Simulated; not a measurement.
# TeSr2Sn6, r2SCAN: a self-consistent calculation at fixed positions

Program: an electronic-structure code (development build), plane waves with its own PAW datasets. The cell is a known structure type with other elements put in, at an estimated volume. It was generated, and needn't be a real material.

## Input

Lengths are in Å, energies in eV and positions fractional. Keys for the starting density, mixing and convergence are left out.

```yaml
crystal:
  lattice:
    - [0.0, 5.048079, 5.048079]
    - [5.048079, 0.0, 5.048079]
    - [5.048079, 5.048079, 0.0]
  atoms:
    - { symbol: Te, position: [0.0, 0.0, 0.0] }
    - { symbol: Sr, position: [0.25, 0.25, 0.25] }
    - { symbol: Sr, position: [0.75, 0.75, 0.75] }
    - { symbol: Sn, position: [0.76, 0.24, 0.24] }
    - { symbol: Sn, position: [0.24, 0.76, 0.24] }
    - { symbol: Sn, position: [0.24, 0.76, 0.76] }
    - { symbol: Sn, position: [0.76, 0.24, 0.76] }
    - { symbol: Sn, position: [0.24, 0.24, 0.76] }
    - { symbol: Sn, position: [0.76, 0.76, 0.24] }
kpoints:
  mp_grid: { grid: [3, 3, 3], shift: [0.0, 0.0, 0.0] }
magnetization:
  spin_polarized: false
scf:
  occupations: { method: gaussian, width: 0.1719 }
  lower_state_search: "off"
hamiltonian:
  pseudopotentials: { kind: paw }
  xc: r2scan
basis:
  ecutwfc: 500
```

## Result

- Free energy: -50329.3043 eV per cell, -5592.1449 eV per atom (its zero depends on the PAW datasets)
- Energy extrapolated to zero smearing: -50329.2947 eV per cell
- Valence electrons: 120
- k-points at the start of the run: 4
- Spin: not polarised

Electrons near each atom are the smooth valence density's integral over a sphere (radii in Å: Te 1.40, Sr 1.40, Sn 1.40). The spheres may overlap, only waves up to 11 Å⁻¹ are summed, and the values aren't ionic charges.

| Atom | Electrons |
|---|---|
| Te 1 | 15.20 |
| Sr 2 | 8.02 |
| Sr 3 | 8.02 |
| Sn 4 | 12.40 |
| Sn 5 | 12.40 |
| Sn 6 | 12.40 |
| Sn 7 | 12.40 |
| Sn 8 | 12.40 |
| Sn 9 | 12.40 |

Long-wave Fourier components of the smooth valence density, as its integral over the cell times exp(-iG·r), in electrons:

| h k l | d, Å | Re | Im |
|---|---|---|---|
| 0 0 1 | 5.829 | 17.9 | 0.00 |
| 0 1 0 | 5.829 | 17.9 | 0.00 |
| 1 0 0 | 5.829 | 17.9 | 0.00 |
| 1 1 1 | 5.829 | 17.9 | 0.00 |
| 0 1 1 | 5.048 | 21.1 | 0.00 |
| 1 0 1 | 5.048 | 21.1 | 0.00 |
| 1 1 0 | 5.048 | 21.1 | 0.00 |
| 0 1 -1 | 3.570 | 3.16 | 0.00 |
| 1 0 -1 | 3.570 | 3.16 | 0.00 |
| 1 1 2 | 3.570 | 3.16 | 0.00 |
| 1 2 1 | 3.570 | 3.16 | 0.00 |
| 1 -1 0 | 3.570 | 3.16 | 0.00 |
| 2 1 1 | 3.570 | 3.16 | 0.00 |
| 0 1 2 | 3.044 | 8.54 | 0.00 |

This state isn't known to be the ground state.
